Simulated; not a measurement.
# Gd4Se8Rb2Cu2, r2SCAN: a self-consistent calculation at fixed positions

Program: an electronic-structure code (development build), plane waves with its own PAW datasets. The cell is a known structure type with other elements put in, at an estimated volume. It was generated, and needn't be a real material.

## Input

Lengths are in Å, energies in eV and positions fractional. Keys for the starting density, mixing and convergence are left out.

```yaml
crystal:
  lattice:
    - [4.098187, 0.0, 0.0]
    - [2.049094, -6.997936, 0.0]
    - [0.0, 0.0, -14.202584]
  atoms:
    - { symbol: Gd, position: [0.36583, 0.26834, 0.93691] }
    - { symbol: Gd, position: [0.63417, 0.73166, 0.43691] }
    - { symbol: Gd, position: [0.63417, 0.73166, 0.06309] }
    - { symbol: Gd, position: [0.36583, 0.26834, 0.56309] }
    - { symbol: Se, position: [0.0, 0.0, 0.0] }
    - { symbol: Se, position: [0.0, 0.0, 0.5] }
    - { symbol: Rb, position: [0.11032, 0.77936, 0.75] }
    - { symbol: Rb, position: [0.88968, 0.22064, 0.25] }
    - { symbol: Se, position: [0.43042, 0.13916, 0.75] }
    - { symbol: Se, position: [0.56958, 0.86084, 0.25] }
    - { symbol: Se, position: [0.26343, 0.47314, 0.39051] }
    - { symbol: Se, position: [0.73657, 0.52686, 0.89051] }
    - { symbol: Se, position: [0.73657, 0.52686, 0.60949] }
    - { symbol: Se, position: [0.26343, 0.47314, 0.10949] }
    - { symbol: Cu, position: [0.8366, 0.3268, 0.75] }
    - { symbol: Cu, position: [0.1634, 0.6732, 0.25] }
kpoints:
  mp_grid: { grid: [5, 3, 2], shift: [0.5, 0.5, 0.0] }
magnetization:
  spin_polarized: false
scf:
  occupations: { method: cold, width: 0.0266 }
hamiltonian:
  pseudopotentials: { kind: paw }
  xc: r2scan
basis:
  ecutwfc: 500
```

## Result

- Free energy: -101022.4615 eV per cell, -6313.9038 eV per atom (its zero depends on the PAW datasets)
- Energy extrapolated to zero smearing: -101022.4614 eV per cell
- Valence electrons: 256
- k-points at the start of the run: 16
- Spin: not polarised

Electrons near each atom are the smooth valence density's integral over a sphere (radii in Å: Gd 1.40, Se 1.40, Rb 1.40, Cu 1.40). The spheres may overlap, only waves up to 11 Å⁻¹ are summed, and the values aren't ionic charges.

| Atom | Electrons |
|---|---|
| Gd 1 | 15.79 |
| Gd 2 | 15.79 |
| Gd 3 | 15.79 |
| Gd 4 | 15.79 |
| Se 5 | 15.14 |
| Se 6 | 15.14 |
| Rb 7 | 7.49 |
| Rb 8 | 7.49 |
| Se 9 | 15.22 |
| Se 10 | 15.22 |
| Se 11 | 15.22 |
| Se 12 | 15.22 |
| Se 13 | 15.22 |
| Se 14 | 15.22 |
| Cu 15 | 18.61 |
| Cu 16 | 18.61 |

Long-wave Fourier components of the smooth valence density, as its integral over the cell times exp(-iG·r), in electrons:

| h k l | d, Å | Re | Im |
|---|---|---|---|
| 0 0 2 | 7.101 | 5.16 | 0.00 |
| 0 1 0 | 6.998 | -31.0 | 0.00 |
| 0 1 1 | 6.277 | 56.8 | 0.00 |
| 0 1 -1 | 6.277 | -56.8 | 0.00 |
| 0 1 2 | 4.984 | 8.19 | 0.00 |
| 0 1 -2 | 4.984 | 8.19 | 0.00 |
| 1 0 0 | 3.933 | -10.3 | 0.00 |
| 1 1 0 | 3.933 | -10.3 | 0.00 |
| 0 1 3 | 3.921 | 2.15 | 0.00 |
| 0 1 -3 | 3.921 | -2.15 | 0.00 |
| 1 0 1 | 3.790 | -27.0 | 0.00 |
| 1 0 -1 | 3.790 | 27.0 | 0.00 |
| 1 1 1 | 3.790 | 27.0 | 0.00 |
| 1 1 -1 | 3.790 | -27.0 | 0.00 |

This state isn't known to be the ground state.
